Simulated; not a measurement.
# In2Ge4Pr4, PBE: a self-consistent calculation at fixed positions

Program: an electronic-structure code (development build), plane waves with its own PAW datasets. The cell is a slab in vacuum. It was generated, and needn't be a real material.

## Input

Lengths are in Å, energies in eV and positions fractional. Keys for the starting density, mixing and convergence are left out.

```yaml
crystal:
  lattice:
    - [4.258398, 0.0, 0.0]
    - [-0.009274, -7.410197, 0.0]
    - [0.0, 0.0, 19.570608]
  atoms:
    - { symbol: In, position: [0.047029, 0.005666, 0.149174] }
    - { symbol: In, position: [0.946524, 0.524948, 0.34736] }
    - { symbol: Ge, position: [0.954359, 0.926513, 0.315614] }
    - { symbol: Ge, position: [0.034022, 0.362435, 0.207641] }
    - { symbol: Ge, position: [0.012564, 0.095378, 0.024339] }
    - { symbol: Ge, position: [0.945192, 0.593535, 0.119369] }
    - { symbol: Pr, position: [0.464282, 0.694228, 0.226802] }
    - { symbol: Pr, position: [0.506028, 0.166594, 0.272569] }
    - { symbol: Pr, position: [0.504781, 0.317374, 0.099808] }
    - { symbol: Pr, position: [0.439304, 0.838823, 0.048429] }
kpoints:
  mp_grid: { grid: [4, 3, 1], shift: [0.5, 0.5, 0.0] }
magnetization:
  spin_polarized: false
scf:
  occupations: { method: fermi_dirac }
  lower_state_search: "off"
hamiltonian:
  pseudopotentials: { kind: paw }
  xc: pbe
basis:
  ecutwfc: 420
```

## Result

- Free energy: -56113.7580 eV per cell, -5611.3758 eV per atom (its zero depends on the PAW datasets)
- Energy extrapolated to zero smearing: -56112.9052 eV per cell
- Valence electrons: 134
- k-points at the start of the run: 6
- Spin: not polarised

Electrons near each atom are the smooth valence density's integral over a sphere (radii in Å: In 1.40, Ge 1.40, Pr 1.40). The spheres may overlap, only waves up to 11 Å⁻¹ are summed, and the values aren't ionic charges.

| Atom | Electrons |
|---|---|
| In 1 | 11.68 |
| In 2 | 11.34 |
| Ge 3 | 12.83 |
| Ge 4 | 13.19 |
| Ge 5 | 13.07 |
| Ge 6 | 13.09 |
| Pr 7 | 10.44 |
| Pr 8 | 10.52 |
| Pr 9 | 10.52 |
| Pr 10 | 10.55 |

Long-wave Fourier components of the smooth valence density, as its integral over the cell times exp(-iG·r), in electrons:

| h k l | d, Å | Re | Im |
|---|---|---|---|
| 0 0 1 | 19.571 | 44.6 | -94.8 |
| 0 0 2 | 9.785 | -24.1 | -32.8 |
| 0 1 0 | 7.410 | 6.49 | -2.88 |
| 0 1 1 | 6.930 | 8.35 | -2.34 |
| 0 1 -1 | 6.930 | 11.3 | -7.13 |
| 0 0 3 | 6.524 | 9.50 | -8.49 |
| 0 1 2 | 5.907 | 5.86 | 3.28 |
| 0 1 -2 | 5.907 | 15.4 | -1.19 |
| 0 1 3 | 4.896 | 23.6 | 5.42 |
| 0 1 -3 | 4.896 | 13.8 | 1.72 |
| 0 0 4 | 4.893 | -2.56 | -24.7 |
| 1 0 0 | 4.258 | 30.8 | -0.21 |
| 1 0 1 | 4.161 | 5.53 | -28.0 |
| 1 0 -1 | 4.161 | 3.23 | 15.1 |

This state isn't known to be the ground state.
